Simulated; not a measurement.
# CuO2H2, a composed functional: a self-consistent calculation at fixed positions

Program: an electronic-structure code (development build), plane waves with its own PAW datasets. The cell is a known structure type with other elements put in, at an estimated volume. It was generated, and needn't be a real material.

## Input

Lengths are in Å, energies in eV and positions fractional. Keys for the starting density, mixing and convergence are left out.

```yaml
crystal:
  lattice:
    - [3.20888258, 0.0, 0.0]
    - [-1.60444129, 2.77897507, 0.0]
    - [0.0, 0.0, 4.72691366]
  atoms:
    - { symbol: Cu, position: [0.0, 0.0, 0.0], spin: 1.0 }
    - { symbol: O, position: [0.3333, 0.6667, 0.2153], spin: 0.0 }
    - { symbol: O, position: [0.6667, 0.3333, 0.7847], spin: 0.0 }
    - { symbol: H, position: [0.3333, 0.6667, 0.4537], spin: 0.0 }
    - { symbol: H, position: [0.6667, 0.3333, 0.5463], spin: 0.0 }
kpoints:
  mp_grid: { grid: [6, 6, 4], shift: [0, 0, 0] }
magnetization:
  spin_polarized: true
scf:
  occupations: { method: fermi_dirac }
hamiltonian:
  pseudopotentials: { kind: paw }
  xc:
    exchange: hjs_pbesol
    correlation: pbesol
    exx: { coeff: 0.246, omega: 0.266 }
basis:
  ecutwfc: 420
```

## Result

- Free energy: -7752.6169 eV per cell, -1550.5234 eV per atom (its zero depends on the PAW datasets)
- Energy extrapolated to zero smearing: -7752.6169 eV per cell
- Valence electrons: 33
- k-points at the start of the run: 47
- Spin: collinear
- Total spin moment of the cell: about 1.0 μB

Electrons near each atom are the smooth valence density's integral over a sphere (radii in Å: Cu 1.40, O 0.95, H 0.66). The spheres may overlap, only waves up to 11 Å⁻¹ are summed, and the values aren't ionic charges. The spin moments are the program's own, from other spheres that don't overlap.

| Atom | Electrons | Spin moment, μB |
|---|---|---|
| Cu 1 | 18.46 | 0.80 |
| O 2 | 5.73 | 0.06 |
| O 3 | 5.73 | 0.06 |
| H 4 | 0.72 | 0.00 |
| H 5 | 0.72 | 0.00 |

Long-wave Fourier components of the smooth valence density, as its integral over the cell times exp(-iG·r), in electrons:

| h k l | d, Å | Re | Im |
|---|---|---|---|
| 0 0 1 | 4.727 | 17.7 | 0.00 |
| 0 1 0 | 2.779 | 9.23 | 0.00 |
| 1 0 0 | 2.779 | 9.23 | 0.00 |
| 1 -1 0 | 2.779 | 9.24 | 0.00 |
| 0 1 1 | 2.396 | 18.9 | 0.00 |
| 0 1 -1 | 2.396 | 5.93 | 0.00 |
| 1 0 1 | 2.396 | 5.93 | 0.00 |
| 1 0 -1 | 2.396 | 18.9 | 0.00 |
| 1 -1 1 | 2.396 | 19.0 | 0.00 |
| 1 -1 -1 | 2.396 | 5.89 | 0.00 |
| 0 0 2 | 2.364 | 6.56 | 0.00 |
| 0 1 2 | 1.800 | 14.1 | 0.00 |
| 0 1 -2 | 1.800 | 11.0 | 0.00 |
| 1 0 2 | 1.800 | 11.0 | 0.00 |

A later search on this cell and these settings reached a state 14 meV per atom lower, so the state above isn't the ground state.
